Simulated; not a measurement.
# Ni2Se6, a composed functional: a self-consistent calculation at fixed positions

Program: an electronic-structure code (development build), plane waves with its own PAW datasets. The cell is a known structure type with other elements put in, at an estimated volume. It was generated, and needn't be a real material.

## Input

Lengths are in Å, energies in eV and positions fractional. Keys for the starting density, mixing and convergence are left out.

```yaml
crystal:
  lattice:
    - [5.730657, 0.0, 0.0]
    - [0.0, 5.730657, 0.0]
    - [0.0, 0.0, 5.730657]
  atoms:
    - { symbol: Ni, position: [0.0, 0.0, 0.0] }
    - { symbol: Ni, position: [0.5, 0.5, 0.5] }
    - { symbol: Se, position: [0.25, 0.0, 0.5] }
    - { symbol: Se, position: [0.5, 0.75, 0.0] }
    - { symbol: Se, position: [0.75, 0.0, 0.5] }
    - { symbol: Se, position: [0.5, 0.25, 0.0] }
    - { symbol: Se, position: [0.0, 0.5, 0.75] }
    - { symbol: Se, position: [0.0, 0.5, 0.25] }
kpoints:
  mp_grid: { grid: [2, 2, 2], shift: [0, 0, 0] }
magnetization:
  spin_polarized: false
scf:
  occupations: { method: fermi_dirac, width: 0.103 }
hamiltonian:
  pseudopotentials: { kind: paw }
  xc:
    exchange: pbe
    correlation: pbe
    exx: [{ coeff: 0.201, omega: 1.077 }, { coeff: 0.126 }]
basis:
  ecutwfc: 420
```

## Result

The hybrid ran on the mesh above. Its free energy and density were then corrected to a 3×3×3 mesh, by adding the change that a PBE run showed between the two meshes.

- Free energy: -44487.9328 eV per cell, -5560.9916 eV per atom (its zero depends on the PAW datasets)
- Valence electrons: 132
- k-points at the start of the run: 4
- Spin: not polarised

Electrons near each atom are the smooth valence density's integral over a sphere (radii in Å: Ni 1.38, Se 1.40). The spheres may overlap, only waves up to 11 Å⁻¹ are summed, and the values aren't ionic charges.

| Atom | Electrons |
|---|---|
| Ni 1 | 16.88 |
| Ni 2 | 16.88 |
| Se 3 | 14.53 |
| Se 4 | 14.53 |
| Se 5 | 14.53 |
| Se 6 | 14.53 |
| Se 7 | 14.53 |
| Se 8 | 14.53 |

Long-wave Fourier components of the smooth valence density, as its integral over the cell times exp(-iG·r), in electrons:

| h k l | d, Å | Re | Im |
|---|---|---|---|
| 0 1 1 | 4.052 | 5.17 | 0.00 |
| 0 1 -1 | 4.052 | 5.17 | 0.00 |
| 1 0 1 | 4.052 | 5.17 | 0.00 |
| 1 0 -1 | 4.052 | 5.17 | 0.00 |
| 1 1 0 | 4.052 | 5.17 | 0.00 |
| 1 -1 0 | 4.052 | 5.17 | 0.00 |
| 0 0 2 | 2.865 | 47.1 | 0.00 |
| 0 2 0 | 2.865 | 47.1 | 0.00 |
| 2 0 0 | 2.865 | 47.1 | 0.00 |
| 0 1 2 | 2.563 | 38.6 | 0.00 |
| 0 1 -2 | 2.563 | 38.6 | 0.00 |
| 0 2 1 | 2.563 | -38.6 | 0.00 |
| 0 2 -1 | 2.563 | -38.6 | 0.00 |
| 1 0 2 | 2.563 | -38.6 | 0.00 |

This state isn't known to be the ground state.
